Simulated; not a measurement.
# Tl4Fe4O12, PBE +U: a self-consistent calculation at fixed positions

Program: an electronic-structure code (development build), plane waves with its own PAW datasets. The cell is a known structure type with other elements put in, at an estimated volume. It was generated, and needn't be a real material.

## Input

Lengths are in Å, energies in eV and positions fractional. Keys for the starting density, mixing and convergence are left out.

```yaml
crystal:
  lattice:
    - [3.37206068, 0.0, 12.33989848]
    - [-1.68603084, 2.920294, 0.0]
    - [3.37206068, 0.0, -12.33989848]
  atoms:
    - { symbol: Tl, position: [0.0, 0.0, 0.0] }
    - { symbol: Tl, position: [0.5, 0.0, 0.5] }
    - { symbol: Tl, position: [0.25, 0.0, 0.75] }
    - { symbol: Tl, position: [0.75, 0.0, 0.25] }
    - { symbol: Fe, position: [0.458335, 0.33333, 0.208335], spin: 4.0 }
    - { symbol: Fe, position: [0.958335, 0.33333, 0.708335], spin: 4.0 }
    - { symbol: Fe, position: [0.041665, 0.66667, 0.291665], spin: 4.0 }
    - { symbol: Fe, position: [0.541665, 0.66667, 0.791665], spin: -4.0 }
    - { symbol: O, position: [0.375835, 0.33333, 0.290835] }
    - { symbol: O, position: [0.875835, 0.33333, 0.790835] }
    - { symbol: O, position: [0.459165, 0.66667, 0.874165] }
    - { symbol: O, position: [0.959165, 0.66667, 0.374165] }
    - { symbol: O, position: [0.040835, 0.33333, 0.625835] }
    - { symbol: O, position: [0.540835, 0.33333, 0.125835] }
    - { symbol: O, position: [0.124165, 0.66667, 0.209165] }
    - { symbol: O, position: [0.624165, 0.66667, 0.709165] }
    - { symbol: O, position: [0.125, 0.0, 0.875] }
    - { symbol: O, position: [0.625, 0.0, 0.375] }
    - { symbol: O, position: [0.375, 0.0, 0.625] }
    - { symbol: O, position: [0.875, 0.0, 0.125] }
kpoints:
  mp_grid: { grid: [3, 6, 3], shift: [0.5, 0.5, 0.5] }
magnetization:
  spin_polarized: true
scf:
  occupations: { method: fermi_dirac }
hamiltonian:
  pseudopotentials: { kind: paw }
  xc: pbe
  hubbard:
    projectors: all-electron-ortho-atomic
    sites: [{ species: Fe, l: d, u_eff: 1.29 }]
basis:
  ecutwfc: 420
```

## Result

- Free energy: -70493.2493 eV per cell, -3524.6625 eV per atom (its zero depends on the PAW datasets)
- Energy extrapolated to zero smearing: -70493.2433 eV per cell
- Valence electrons: 188
- k-points at the start of the run: 27 (the crystal's symmetry wasn't imposed)
- Spin: collinear
- Total spin moment of the cell: about 0.0 μB

Electrons near each atom are the smooth valence density's integral over a sphere (radii in Å: Tl 1.40, Fe 1.40, O 0.95). The spheres may overlap, only waves up to 11 Å⁻¹ are summed, and the values aren't ionic charges. The spin moments are the program's own, from other spheres that don't overlap.

| Atom | Electrons | Spin moment, μB |
|---|---|---|
| Tl 1 | 11.47 | 0.00 |
| Tl 2 | 11.47 | 0.00 |
| Tl 3 | 11.47 | 0.00 |
| Tl 4 | 11.47 | 0.00 |
| Fe 5 | 15.83 | -3.59 |
| Fe 6 | 15.83 | 3.59 |
| Fe 7 | 15.83 | 3.59 |
| Fe 8 | 15.83 | -3.59 |
| O 9 | 5.67 | -0.07 |
| O 10 | 5.67 | 0.07 |
| O 11 | 5.67 | -0.09 |
| O 12 | 5.67 | 0.09 |
| O 13 | 5.67 | 0.09 |
| O 14 | 5.67 | -0.09 |
| O 15 | 5.67 | 0.07 |
| O 16 | 5.67 | -0.07 |
| O 17 | 5.70 | 0.10 |
| O 18 | 5.70 | -0.10 |
| O 19 | 5.70 | -0.10 |
| O 20 | 5.70 | 0.10 |

Long-wave Fourier components of the smooth valence density, as its integral over the cell times exp(-iG·r), in electrons:

| h k l | d, Å | Re | Im |
|---|---|---|---|
| 2 0 -2 | 6.170 | -14.8 | 0.00 |
| 4 0 -4 | 3.085 | 72.2 | 0.00 |
| 0 1 0 | 2.920 | 4.96 | 0.00 |
| 1 -1 1 | 2.920 | 4.95 | 0.00 |
| 1 0 1 | 2.920 | 4.91 | 0.00 |
| 1 1 -1 | 2.842 | -53.0 | 0.00 |
| 1 -1 -1 | 2.842 | 53.0 | 0.00 |
| 0 1 -2 | 2.842 | 53.0 | 0.00 |
| 2 -1 0 | 2.842 | -53.0 | 0.00 |
| 0 0 2 | 2.842 | -53.0 | 0.00 |
| 2 0 0 | 2.842 | 53.0 | 0.00 |
| 2 1 -2 | 2.640 | 20.4 | 0.00 |
| 2 -1 -2 | 2.640 | 20.4 | 0.00 |
| 3 -1 -1 | 2.640 | 20.4 | 0.00 |

This state isn't known to be the ground state.
